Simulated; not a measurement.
# NaRuPt2, PBE: a self-consistent calculation at fixed positions

Program: an electronic-structure code (development build), plane waves with its own PAW datasets. The cell is a known structure type with other elements put in, at an estimated volume. It was generated, and needn't be a real material.

## Input

Lengths are in Å, energies in eV and positions fractional. Keys for the starting density, mixing and convergence are left out.

```yaml
crystal:
  lattice:
    - [0.8936, -3.186538, 0.0]
    - [0.0, 1.718561, -2.828265]
    - [5.234758, 3.186538, 0.0]
  atoms:
    - { symbol: Na, position: [0.0, 0.0, 0.0] }
    - { symbol: Ru, position: [0.5, 0.5, 0.5] }
    - { symbol: Pt, position: [0.222, 0.778, 0.666] }
    - { symbol: Pt, position: [0.778, 0.222, 0.334] }
kpoints:
  mp_grid: { grid: [6, 6, 3], shift: [0.0, 0.0, 0.0] }
magnetization:
  spin_polarized: false
scf:
  occupations: { method: gaussian, width: 0.01 }
  lower_state_search: "off"
hamiltonian:
  pseudopotentials: { kind: paw }
  xc: pbe
basis:
  ecutwfc: 420
```

## Result

- Free energy: -32398.4543 eV per cell, -8099.6136 eV per atom (its zero depends on the PAW datasets)
- Energy extrapolated to zero smearing: -32398.4541 eV per cell
- Valence electrons: 61
- k-points at the start of the run: 34
- Spin: not polarised

Electrons near each atom are the smooth valence density's integral over a sphere (radii in Å: Na 1.40, Ru 1.40, Pt 1.40). The spheres may overlap, only waves up to 11 Å⁻¹ are summed, and the values aren't ionic charges.

| Atom | Electrons |
|---|---|
| Na 1 | 8.71 |
| Ru 2 | 18.11 |
| Pt 3 | 18.37 |
| Pt 4 | 18.37 |

Long-wave Fourier components of the smooth valence density, as its integral over the cell times exp(-iG·r), in electrons:

| h k l | d, Å | Re | Im |
|---|---|---|---|
| 0 0 1 | 5.823 | -21.4 | 0.00 |
| 0 0 2 | 2.911 | 5.62 | 0.00 |
| 0 1 0 | 2.828 | 0.85 | 0.00 |
| 1 0 0 | 2.828 | 0.85 | 0.00 |
| 1 -1 -1 | 2.828 | 0.85 | 0.00 |
| 0 1 1 | 2.723 | -3.37 | 0.00 |
| 1 0 -1 | 2.723 | -3.37 | 0.00 |
| 1 -1 0 | 2.723 | -3.38 | 0.00 |
| 0 1 -1 | 2.396 | 26.5 | 0.00 |
| 1 0 1 | 2.396 | 26.5 | 0.00 |
| 1 -1 -2 | 2.396 | 26.5 | 0.00 |
| 0 1 2 | 2.216 | 10.6 | 0.00 |
| 1 0 -2 | 2.216 | 10.6 | 0.00 |
| 1 -1 1 | 2.216 | 10.6 | 0.00 |

This state isn't known to be the ground state.
